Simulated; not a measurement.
# Re7Sc4, a composed functional: a self-consistent calculation at fixed positions

Program: an electronic-structure code (development build), plane waves with its own PAW datasets. The cell is a crystal's, with a point defect. It was generated, and needn't be a real material.

## Input

Lengths are in Å, energies in eV and positions fractional. Keys for the starting density, mixing and convergence are left out.

```yaml
crystal:
  lattice:
    - [5.255786, 0.001335, -0.06456]
    - [-2.626737, 4.681128, -0.008301]
    - [-0.105235, -0.076383, 8.67244]
  atoms:
    - { symbol: Re, position: [0.005496, 0.018959, 0.998624] }
    - { symbol: Re, position: [0.999074, 0.000753, 0.501721] }
    - { symbol: Sc, position: [0.355604, 0.668181, 0.072616] }
    - { symbol: Sc, position: [0.672148, 0.336401, 0.571022] }
    - { symbol: Sc, position: [0.324665, 0.665277, 0.447385] }
    - { symbol: Sc, position: [0.672057, 0.328539, 0.938292] }
    - { symbol: Re, position: [0.821066, 0.646529, 0.251349] }
    - { symbol: Re, position: [0.192631, 0.846409, 0.74294] }
    - { symbol: Re, position: [0.334146, 0.158492, 0.247861] }
    - { symbol: Re, position: [0.170325, 0.329933, 0.7408] }
    - { symbol: Re, position: [0.667486, 0.828412, 0.748935] }
kpoints:
  mp_grid: { grid: [4, 4, 2], shift: [0.5, 0.5, 0.5] }
magnetization:
  spin_polarized: false
scf:
  occupations: { method: fermi_dirac }
  lower_state_search: "off"
hamiltonian:
  pseudopotentials: { kind: paw }
  xc: { exchange: r2scan, correlation: pbesol }
basis:
  ecutwfc: 500
```

## Result

- Free energy: -84829.9346 eV per cell, -7711.8122 eV per atom (its zero depends on the PAW datasets)
- Energy extrapolated to zero smearing: -84829.7769 eV per cell
- Valence electrons: 149
- k-points at the start of the run: 16
- Spin: not polarised

Electrons near each atom are the smooth valence density's integral over a sphere (radii in Å: Re 1.40, Sc 1.40). The spheres may overlap, only waves up to 11 Å⁻¹ are summed, and the values aren't ionic charges.

| Atom | Electrons |
|---|---|
| Re 1 | 13.65 |
| Re 2 | 13.73 |
| Sc 3 | 9.44 |
| Sc 4 | 9.52 |
| Sc 5 | 9.49 |
| Sc 6 | 9.47 |
| Re 7 | 13.57 |
| Re 8 | 13.83 |
| Re 9 | 13.60 |
| Re 10 | 13.84 |
| Re 11 | 13.85 |

Long-wave Fourier components of the smooth valence density, as its integral over the cell times exp(-iG·r), in electrons:

| h k l | d, Å | Re | Im |
|---|---|---|---|
| 0 0 1 | 8.669 | -1.69 | 14.5 |
| 0 1 0 | 4.681 | 12.0 | 7.53 |
| 1 0 0 | 4.583 | 9.07 | -9.93 |
| 1 -1 0 | 4.582 | 22.4 | -8.73 |
| 0 0 2 | 4.335 | -11.0 | -4.69 |
| 0 1 -1 | 4.149 | -0.80 | -8.72 |
| 1 0 -1 | 4.102 | -1.57 | -3.31 |
| 0 1 1 | 4.089 | 1.99 | 4.71 |
| 1 -1 -1 | 4.072 | 18.4 | 5.73 |
| 1 -1 1 | 4.030 | -16.6 | -4.01 |
| 1 0 1 | 4.002 | -1.69 | 6.29 |
| 0 1 -2 | 3.209 | 3.81 | -8.33 |
| 1 0 -2 | 3.197 | 8.20 | 6.41 |
| 1 -1 -2 | 3.169 | -4.85 | 9.68 |

This state isn't known to be the ground state.
